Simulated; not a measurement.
# Tm2Br2O2, PBE with spin-orbit coupling: a self-consistent calculation at fixed positions

Program: an electronic-structure code (development build), plane waves with its own PAW datasets. The cell is a known structure type with other elements put in, at an estimated volume. It was generated, and needn't be a real material.

## Input

Lengths are in Å, energies in eV and positions fractional. Keys for the starting density, mixing and convergence are left out.

```yaml
crystal:
  lattice:
    - [3.653721, 0.0, 0.0]
    - [0.0, 3.653721, 0.0]
    - [0.0, 0.0, 8.701319]
  atoms:
    - { symbol: Tm, position: [0.75, 0.75, 0.38386], spin: 2, spin_axis: [-0.26092, -0.93911, 0.2236] }
    - { symbol: Tm, position: [0.25, 0.25, 0.61614], spin: 2, spin_axis: [-0.26092, -0.93911, 0.2236] }
    - { symbol: Br, position: [0.25, 0.25, 0.17918] }
    - { symbol: Br, position: [0.75, 0.75, 0.82082] }
    - { symbol: O, position: [0.75, 0.25, 0.5] }
    - { symbol: O, position: [0.25, 0.75, 0.5] }
kpoints:
  mp_grid: { grid: [5, 5, 2], shift: [0.0, 0.0, 0.0] }
magnetization:
  noncollinear: true
  spin_orbit: true
scf:
  occupations: { method: fermi_dirac }
hamiltonian:
  pseudopotentials: { kind: paw_fr }
  xc: pbe
basis:
  ecutwfc: 420
```

## Result

- Free energy: -32565.2249 eV per cell, -5427.5375 eV per atom (its zero depends on the PAW datasets)
- Energy extrapolated to zero smearing: -32565.0656 eV per cell
- Valence electrons: 72
- k-points at the start of the run: 50 (the crystal's symmetry wasn't imposed)
- Spin: spinor wavefunctions
- Total spin moment of the cell: about (0.0, -2.3, 2.1) μB

Electrons near each atom are the smooth valence density's integral over a sphere (radii in Å: Tm 1.40, Br 1.40, O 0.95). The spheres may overlap, only waves up to 11 Å⁻¹ are summed, and the values aren't ionic charges. The spin moments are the program's own, under a smooth weight round each atom that overlaps its neighbours', so an atom can show some of a neighbour's spin and they needn't add up to the total.

| Atom | Electrons | Spin moment (x, y, z), μB |
|---|---|---|
| Tm 1 | 21.29 | 0.00, -1.07, 0.96 |
| Tm 2 | 21.29 | 0.00, -1.07, 0.96 |
| Br 3 | 6.12 | 0.00, -0.02, 0.02 |
| Br 4 | 6.12 | 0.00, -0.02, 0.02 |
| O 5 | 5.93 | 0.00, -0.12, 0.11 |
| O 6 | 5.93 | 0.00, -0.12, 0.11 |

Long-wave Fourier components of the smooth valence density, as its integral over the cell times exp(-iG·r), in electrons:

| h k l | d, Å | Re | Im |
|---|---|---|---|
| 0 0 1 | 8.701 | -38.4 | 0.00 |
| 0 0 2 | 4.351 | 9.02 | 0.00 |
| 0 1 1 | 3.369 | 15.8 | 0.00 |
| 0 1 -1 | 3.369 | -15.8 | 0.00 |
| 1 0 1 | 3.369 | 15.8 | 0.00 |
| 1 0 -1 | 3.369 | -15.8 | 0.00 |
| 0 0 3 | 2.900 | 3.76 | 0.00 |
| 0 1 2 | 2.798 | -33.7 | 0.00 |
| 0 1 -2 | 2.798 | 33.7 | 0.00 |
| 1 0 2 | 2.798 | -33.7 | 0.00 |
| 1 0 -2 | 2.798 | 33.7 | 0.00 |
| 1 1 0 | 2.584 | -24.3 | 0.00 |
| 1 -1 0 | 2.584 | 24.3 | 0.00 |
| 1 1 1 | 2.477 | 11.2 | 0.00 |

This state isn't known to be the ground state. An open f shell has many self-consistent states, and a run often ends in a higher one.
